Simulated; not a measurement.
# CH3, r2SCAN: a self-consistent calculation at fixed positions

Program: an electronic-structure code (development build), plane waves with its own PAW datasets. The system is an isolated atom, molecule or cluster in a periodic box.

## Input

Lengths are in Å, energies in eV and positions fractional. Keys for the starting density, mixing and convergence are left out.

```yaml
crystal:
  lattice:
    - [11.005431, 0.0, 0.0]
    - [0.0, 10.702941, 0.0]
    - [0.0, 0.0, 10.683435]
  atoms:
    - { symbol: C, position: [0.512800142, 0.483249288, 0.484733835], spin: 1.0 }
    - { symbol: H, position: [0.430639964, 0.52774939, 0.521221999], spin: 0.0 }
    - { symbol: H, position: [0.569360036, 0.555994225, 0.439839832], spin: 0.0 }
    - { symbol: H, position: [0.560428729, 0.444005775, 0.560160168], spin: 0.0 }
kpoints:
  mp_grid: { grid: [1, 1, 1], shift: [0.0, 0.0, 0.0] }
magnetization:
  spin_polarized: true
scf:
  occupations: { method: fermi_dirac }
hamiltonian:
  pseudopotentials: { kind: paw }
  xc: r2scan
basis:
  ecutwfc: 500
```

## Result

- Free energy: -298.0269 eV per cell, -74.5067 eV per atom (its zero depends on the PAW datasets)
- Energy extrapolated to zero smearing: -298.0269 eV per cell
- Valence electrons: 7
- k-points at the start of the run: 1
- Spin: collinear
- Total spin moment of the cell: about 1.0 μB

Electrons near each atom are the smooth valence density's integral over a sphere (radii in Å: C 1.06, H 0.66). The spheres may overlap, only waves up to 11 Å⁻¹ are summed, and the values aren't ionic charges. The spin moments are the program's own, from other spheres that don't overlap.

| Atom | Electrons | Spin moment, μB |
|---|---|---|
| C 1 | 4.21 | 0.17 |
| H 2 | 0.87 | 0.00 |
| H 3 | 0.85 | 0.00 |
| H 4 | 0.93 | 0.00 |

Long-wave Fourier components of the smooth valence density, as its integral over the cell times exp(-iG·r), in electrons:

| h k l | d, Å | Re | Im |
|---|---|---|---|
| 1 0 0 | 11.005 | -6.49 | 0.65 |
| 0 1 0 | 10.703 | -6.57 | -0.28 |
| 0 0 1 | 10.683 | -6.56 | -0.28 |
| 1 1 0 | 7.673 | 6.17 | -0.31 |
| 1 -1 0 | 7.673 | 6.02 | -0.87 |
| 1 0 1 | 7.666 | 6.18 | -0.32 |
| 1 0 -1 | 7.666 | 5.99 | -0.85 |
| 0 1 1 | 7.561 | 6.31 | 0.53 |
| 0 1 -1 | 7.561 | 6.01 | 0.00 |
| 1 1 1 | 6.232 | -6.02 | 0.10 |
| 1 1 -1 | 6.232 | -5.58 | 0.44 |
| 1 -1 1 | 6.232 | -5.60 | 0.46 |
| 1 -1 -1 | 6.232 | -5.69 | 1.12 |
| 2 0 0 | 5.503 | 5.16 | -1.12 |

This state isn't known to be the ground state.
